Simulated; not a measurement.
# O8W2Mn2, PBE +U: a self-consistent calculation at fixed positions

Program: an electronic-structure code (development build), plane waves with its own PAW datasets. The cell matches entry 8103676 of the Crystallography Open Database, at 1.038 times its volume per atom.

## Input

Lengths are in Å, energies in eV and positions fractional. Keys for the starting density, mixing and convergence are left out.

```yaml
crystal:
  lattice:
    - [4.88441337, 0.0, 0.0]
    - [0.0, 5.82265654, 0.0]
    - [-0.10405123, 0.0, 5.05172969]
  atoms:
    - { symbol: O, position: [0.2524, 0.3707, 0.3918] }
    - { symbol: O, position: [0.7476, 0.3707, 0.1082] }
    - { symbol: O, position: [0.7476, 0.6293, 0.6082] }
    - { symbol: O, position: [0.2524, 0.6293, 0.8918] }
    - { symbol: O, position: [0.2132, 0.1026, 0.9394] }
    - { symbol: O, position: [0.7868, 0.1026, 0.5606] }
    - { symbol: O, position: [0.7868, 0.8974, 0.0606] }
    - { symbol: O, position: [0.2132, 0.8974, 0.4394] }
    - { symbol: W, position: [0.0, 0.1853, 0.25], spin: 1.0 }
    - { symbol: W, position: [0.0, 0.8147, 0.75], spin: -1.0 }
    - { symbol: Mn, position: [0.5, 0.6866, 0.25], spin: 4.5 }
    - { symbol: Mn, position: [0.5, 0.3134, 0.75], spin: -4.5 }
kpoints:
  mp_grid: { grid: [4, 3, 4], shift: [0.5, 0.5, 0.5] }
magnetization:
  spin_polarized: true
scf:
  occupations: { method: gaussian, width: 0.2943 }
hamiltonian:
  pseudopotentials: { kind: paw }
  xc: pbe
  hubbard:
    projectors: all-electron-ortho-atomic
    sites:
      - { species: Mn, l: d, u_eff: 5.35 }
      - { species: W, l: d, u_eff: 2.7 }
basis:
  ecutwfc: 420
```

## Result

- Free energy: -33102.5111 eV per cell, -2758.5426 eV per atom (its zero depends on the PAW datasets)
- Energy extrapolated to zero smearing: -33102.5111 eV per cell
- Valence electrons: 106
- k-points at the start of the run: 16
- Spin: collinear
- Total spin moment of the cell: about 0.0 μB

Electrons near each atom are the smooth valence density's integral over a sphere (radii in Å: O 0.95, W 1.40, Mn 1.40). The spheres may overlap, only waves up to 11 Å⁻¹ are summed, and the values aren't ionic charges. The spin moments are the program's own, from other spheres that don't overlap.

| Atom | Electrons | Spin moment, μB |
|---|---|---|
| O 1 | 5.80 | 0.00 |
| O 2 | 5.80 | 0.00 |
| O 3 | 5.80 | 0.00 |
| O 4 | 5.80 | 0.00 |
| O 5 | 5.76 | 0.00 |
| O 6 | 5.76 | 0.00 |
| O 7 | 5.76 | 0.00 |
| O 8 | 5.76 | 0.00 |
| W 9 | 13.45 | -0.02 |
| W 10 | 13.45 | 0.02 |
| Mn 11 | 14.00 | 4.20 |
| Mn 12 | 14.00 | -4.20 |

Long-wave Fourier components of the smooth valence density, as its integral over the cell times exp(-iG·r), in electrons:

| h k l | d, Å | Re | Im |
|---|---|---|---|
| 0 1 0 | 5.823 | 1.23 | 0.00 |
| 1 0 0 | 4.883 | 0.16 | 0.00 |
| 0 1 1 | 3.816 | 0.39 | 0.00 |
| 0 1 -1 | 3.816 | -0.39 | 0.00 |
| 1 1 0 | 3.742 | 19.5 | 0.00 |
| 1 -1 0 | 3.742 | 19.5 | 0.00 |
| 1 1 -1 | 3.030 | 31.5 | 0.00 |
| 1 -1 -1 | 3.030 | -31.5 | 0.00 |
| 1 1 1 | 2.984 | -30.4 | 0.00 |
| 1 -1 1 | 2.984 | 30.4 | 0.00 |
| 0 2 0 | 2.911 | -19.7 | 0.00 |
| 0 0 2 | 2.526 | -15.2 | 0.00 |
| 0 2 1 | 2.522 | -6.04 | 0.00 |
| 0 2 -1 | 2.522 | 6.04 | 0.00 |

This state isn't known to be the ground state.
